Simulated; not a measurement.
# La2Al2O6, PBE: a self-consistent calculation at fixed positions

Program: an electronic-structure code (development build), plane waves with its own PAW datasets. The cell matches entry 1508503 of the Crystallography Open Database, at 1.031 times its volume per atom.

## Input

Lengths are in Å, energies in eV and positions fractional. Keys for the starting density, mixing and convergence are left out.

```yaml
crystal:
  lattice:
    - [2.72061722, 1.57074934, 4.44166117]
    - [-2.72061722, 1.57074934, 4.44166117]
    - [0.0, -3.14150879, 4.44166117]
  atoms:
    - { symbol: La, position: [0.25, 0.25, 0.25], spin: 0.1 }
    - { symbol: La, position: [0.75, 0.75, 0.75], spin: 0.1 }
    - { symbol: Al, position: [0.0, 0.0, 0.0], spin: 0.1 }
    - { symbol: Al, position: [0.5, 0.5, 0.5], spin: 0.1 }
    - { symbol: O, position: [0.7616, 0.7384, 0.25], spin: 0.1 }
    - { symbol: O, position: [0.25, 0.7616, 0.7384], spin: 0.1 }
    - { symbol: O, position: [0.7384, 0.25, 0.7616], spin: 0.1 }
    - { symbol: O, position: [0.2384, 0.2616, 0.75], spin: 0.1 }
    - { symbol: O, position: [0.75, 0.2384, 0.2616], spin: 0.1 }
    - { symbol: O, position: [0.2616, 0.75, 0.2384], spin: 0.1 }
kpoints:
  mp_grid: { grid: [4, 4, 4], shift: [0.0, 0.0, 0.0] }
magnetization:
  spin_polarized: true
scf:
  occupations: { method: fermi_dirac, width: 0.0622 }
hamiltonian:
  pseudopotentials: { kind: paw }
  xc: pbe
basis:
  ecutwfc: 420
total_charge: 1.0
```

## Result

- Free energy: -17008.2418 eV per cell, -1700.8242 eV per atom (its zero depends on the PAW datasets)
- Energy extrapolated to zero smearing: -17008.1962 eV per cell
- Valence electrons: 63
- k-points at the start of the run: 13
- Spin: collinear, with every site's spin moment under 0.01 μB

Electrons near each atom are the smooth valence density's integral over a sphere (radii in Å: La 1.40, Al 1.40, O 0.95). The spheres may overlap, only waves up to 11 Å⁻¹ are summed, and the values aren't ionic charges.

| Atom | Electrons |
|---|---|
| La 1 | 8.06 |
| La 2 | 8.06 |
| Al 3 | 3.62 |
| Al 4 | 3.62 |
| O 5 | 5.70 |
| O 6 | 5.70 |
| O 7 | 5.70 |
| O 8 | 5.70 |
| O 9 | 5.70 |
| O 10 | 5.70 |

Long-wave Fourier components of the smooth valence density, as its integral over the cell times exp(-iG·r), in electrons:

| h k l | d, Å | Re | Im |
|---|---|---|---|
| 0 1 1 | 3.847 | 0.82 | 0.00 |
| 1 1 0 | 3.847 | 0.82 | 0.00 |
| 1 0 1 | 3.847 | 0.82 | 0.00 |
| 0 1 -1 | 2.721 | -1.23 | 0.00 |
| 1 0 -1 | 2.721 | -1.23 | 0.00 |
| 1 -1 0 | 2.721 | -1.23 | 0.00 |
| 1 2 1 | 2.720 | -1.14 | 0.00 |
| 2 1 1 | 2.720 | -1.14 | 0.00 |
| 1 1 2 | 2.720 | -1.14 | 0.00 |
| 0 2 1 | 2.320 | -2.13 | 0.00 |
| 1 2 0 | 2.320 | 2.13 | 0.00 |
| 0 1 2 | 2.320 | 2.13 | 0.00 |
| 2 1 0 | 2.320 | -2.13 | 0.00 |
| 2 0 1 | 2.320 | 2.13 | 0.00 |

This state isn't known to be the ground state.
